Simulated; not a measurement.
# O6Ru3LuBa2, PBE: a self-consistent calculation at fixed positions

Program: an electronic-structure code (development build), plane waves with its own PAW datasets. The cell is a known structure type with other elements put in, then strained and with its atoms displaced. It was generated, and needn't be a real material.

## Input

Lengths are in Å, energies in eV and positions fractional. Keys for the starting density, mixing and convergence are left out.

```yaml
crystal:
  lattice:
    - [3.939394, 0.02118, 0.043154]
    - [0.02118, 3.794407, 0.085927]
    - [0.133073, 0.264969, 12.13503]
  atoms:
    - { symbol: O, position: [0.984523, 0.006558, 0.15803] }
    - { symbol: O, position: [0.996737, 0.993692, 0.846182] }
    - { symbol: Ru, position: [0.988817, 0.980551, 0.358839] }
    - { symbol: Ru, position: [0.003667, 0.994536, 0.638756] }
    - { symbol: Lu, position: [0.491488, 0.496508, 0.492288] }
    - { symbol: Ba, position: [0.477297, 0.512808, 0.201962] }
    - { symbol: Ba, position: [0.489549, 0.490893, 0.79938] }
    - { symbol: Ru, position: [0.024509, 0.010361, 0.99742] }
    - { symbol: O, position: [0.995562, 0.506, 0.378062] }
    - { symbol: O, position: [0.501456, 0.001892, 0.382179] }
    - { symbol: O, position: [0.999691, 0.494043, 0.615013] }
    - { symbol: O, position: [0.498199, 0.990305, 0.619176] }
kpoints:
  mp_grid: { grid: [5, 5, 2], shift: [0.0, 0.5, 0.5] }
magnetization:
  spin_polarized: false
scf:
  occupations: { method: gaussian, width: 0.1254 }
  lower_state_search: "off"
hamiltonian:
  pseudopotentials: { kind: paw }
  xc: pbe
basis:
  ecutwfc: 420
```

## Result

- Free energy: -47674.1085 eV per cell, -3972.8424 eV per atom (its zero depends on the PAW datasets)
- Energy extrapolated to zero smearing: -47674.0571 eV per cell
- Valence electrons: 129
- k-points at the start of the run: 25
- Spin: not polarised

Electrons near each atom are the smooth valence density's integral over a sphere (radii in Å: O 0.95, Ru 1.40, Lu 1.40, Ba 1.40). The spheres may overlap, only waves up to 11 Å⁻¹ are summed, and the values aren't ionic charges.

| Atom | Electrons |
|---|---|
| O 1 | 5.62 |
| O 2 | 5.66 |
| Ru 3 | 15.91 |
| Ru 4 | 15.77 |
| Lu 5 | 22.93 |
| Ba 6 | 7.44 |
| Ba 7 | 7.43 |
| Ru 8 | 15.27 |
| O 9 | 5.85 |
| O 10 | 5.80 |
| O 11 | 5.80 |
| O 12 | 5.76 |

Long-wave Fourier components of the smooth valence density, as its integral over the cell times exp(-iG·r), in electrons:

| h k l | d, Å | Re | Im |
|---|---|---|---|
| 0 0 1 | 12.124 | -33.6 | -1.33 |
| 0 0 2 | 6.062 | 16.5 | 2.74 |
| 0 0 3 | 4.041 | 7.32 | -0.97 |
| 1 0 0 | 3.938 | 15.3 | -2.64 |
| 0 1 0 | 3.792 | 15.3 | 0.98 |
| 1 0 1 | 3.770 | 19.4 | -0.39 |
| 1 0 -1 | 3.722 | 17.5 | -1.85 |
| 0 1 1 | 3.665 | 19.5 | -0.42 |
| 0 1 -1 | 3.574 | 17.3 | -2.67 |
| 1 0 2 | 3.336 | -9.42 | -3.64 |
| 0 1 2 | 3.280 | -9.33 | -2.98 |
| 1 0 -2 | 3.271 | -7.81 | -0.76 |
| 0 1 -2 | 3.152 | -7.82 | 0.08 |
| 0 0 4 | 3.031 | -12.5 | 3.17 |

This state isn't known to be the ground state.
